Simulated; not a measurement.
# GeBaGaH, Hartree-Fock: a self-consistent calculation at fixed positions

Program: an electronic-structure code (development build), plane waves with its own PAW datasets. The cell is strained, with displaced atoms. It was generated, and needn't be a real material.

## Input

Lengths are in Å, energies in eV and positions fractional. Keys for the starting density, mixing and convergence are left out.

```yaml
crystal:
  lattice:
    - [2.239126, 3.901412, -0.045955]
    - [-2.231944, 3.897266, -0.019995]
    - [-0.031082, -0.045588, 5.286004]
  atoms:
    - { symbol: Ge, position: [0.344978, 0.344769, 0.415224] }
    - { symbol: Ba, position: [0.007789, 0.964013, 0.02221] }
    - { symbol: Ga, position: [0.680708, 0.692176, 0.581172] }
    - { symbol: H, position: [0.699527, 0.64425, 0.886741] }
kpoints:
  mp_grid: { grid: [3, 3, 2], shift: [0, 0, 0] }
magnetization:
  spin_polarized: false
scf:
  occupations: { method: fermi_dirac }
hamiltonian:
  pseudopotentials: { kind: paw }
  xc: hf
basis:
  ecutwfc: 420
```

## Result

The hybrid ran on the mesh above. Its free energy and density were then corrected to a 5×5×4 mesh, by adding the change that a PBE run showed between the two meshes.

- Free energy: -13900.3502 eV per cell, -3475.0875 eV per atom (its zero depends on the PAW datasets)
- Valence electrons: 38
- k-points at the start of the run: 10
- Spin: not polarised

Electrons near each atom are the smooth valence density's integral over a sphere (radii in Å: Ge 1.40, Ba 1.40, Ga 1.40, H 0.66). The spheres may overlap, only waves up to 11 Å⁻¹ are summed, and the values aren't ionic charges.

| Atom | Electrons |
|---|---|
| Ge 1 | 12.85 |
| Ba 2 | 7.32 |
| Ga 3 | 11.96 |
| H 4 | 0.73 |

Long-wave Fourier components of the smooth valence density, as its integral over the cell times exp(-iG·r), in electrons:

| h k l | d, Å | Re | Im |
|---|---|---|---|
| 0 0 1 | 5.285 | -13.2 | -1.07 |
| 1 1 0 | 3.899 | -6.88 | 3.21 |
| 1 0 0 | 3.881 | -5.93 | 0.62 |
| 0 1 0 | 3.876 | -5.64 | 2.10 |
| 1 1 -1 | 3.163 | 3.59 | 0.09 |
| 1 0 -1 | 3.157 | 20.6 | -0.20 |
| 0 1 1 | 3.128 | 2.06 | 1.20 |
| 0 1 -1 | 3.123 | 19.6 | 0.28 |
| 1 1 1 | 3.112 | 20.4 | -4.01 |
| 1 0 1 | 3.101 | 2.73 | 0.38 |
| 0 0 2 | 2.643 | 11.3 | 0.52 |
| 2 1 0 | 2.249 | 17.1 | -4.18 |
| 1 2 0 | 2.245 | 16.7 | -4.05 |
| 1 -1 0 | 2.235 | 17.5 | -0.08 |

This state isn't known to be the ground state.
